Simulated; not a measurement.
# S, PBE: a self-consistent calculation at fixed positions

Program: an electronic-structure code (development build), plane waves with its own PAW datasets. The system is an isolated atom, molecule or cluster in a periodic box.

## Input

Lengths are in Å, energies in eV and positions fractional. Keys for the starting density, mixing and convergence are left out.

```yaml
crystal:
  lattice:
    - [7.716636, 0.0, 0.0]
    - [0.0, 8.468801, 0.0]
    - [0.0, 0.0, 6.031491]
  atoms:
    - { symbol: S, position: [0.186021, 0.623767, 0.316857] }
kpoints:
  mp_grid: { grid: [1, 1, 1], shift: [0.0, 0.0, 0.0] }
magnetization:
  spin_polarized: false
scf:
  occupations: { method: fermi_dirac }
  lower_state_search: "off"
hamiltonian:
  pseudopotentials: { kind: paw }
  xc: pbe
basis:
  ecutwfc: 420
```

## Result

- Free energy: -898.3173 eV per cell, -898.3173 eV per atom (its zero depends on the PAW datasets)
- Energy extrapolated to zero smearing: -898.1264 eV per cell
- Valence electrons: 6
- k-points at the start of the run: 1
- Spin: not polarised

Electrons near each atom are the smooth valence density's integral over a sphere (radii in Å: S 1.32). The spheres may overlap, only waves up to 11 Å⁻¹ are summed, and the values aren't ionic charges.

| Atom | Electrons |
|---|---|
| S 1 | 4.70 |

Long-wave Fourier components of the smooth valence density, as its integral over the cell times exp(-iG·r), in electrons:

| h k l | d, Å | Re | Im |
|---|---|---|---|
| 0 1 0 | 8.469 | -3.80 | 3.75 |
| 1 0 0 | 7.717 | 2.04 | -4.80 |
| 0 0 1 | 6.032 | -1.96 | -4.38 |
| 1 1 0 | 5.704 | 1.71 | 4.33 |
| 1 -1 0 | 5.704 | -4.30 | 1.78 |
| 0 1 1 | 4.913 | 3.99 | 1.56 |
| 0 1 -1 | 4.913 | -1.50 | -4.01 |
| 1 0 1 | 4.752 | -4.19 | 0.08 |
| 1 0 -1 | 4.752 | 2.85 | 3.07 |
| 0 2 0 | 4.234 | 0.06 | -3.81 |
| 1 1 1 | 4.144 | 2.63 | -2.68 |
| 1 1 -1 | 4.144 | -3.75 | -0.17 |
| 1 -1 1 | 4.144 | 2.72 | 2.58 |
| 1 -1 -1 | 4.144 | 0.11 | -3.75 |

This state isn't known to be the ground state.
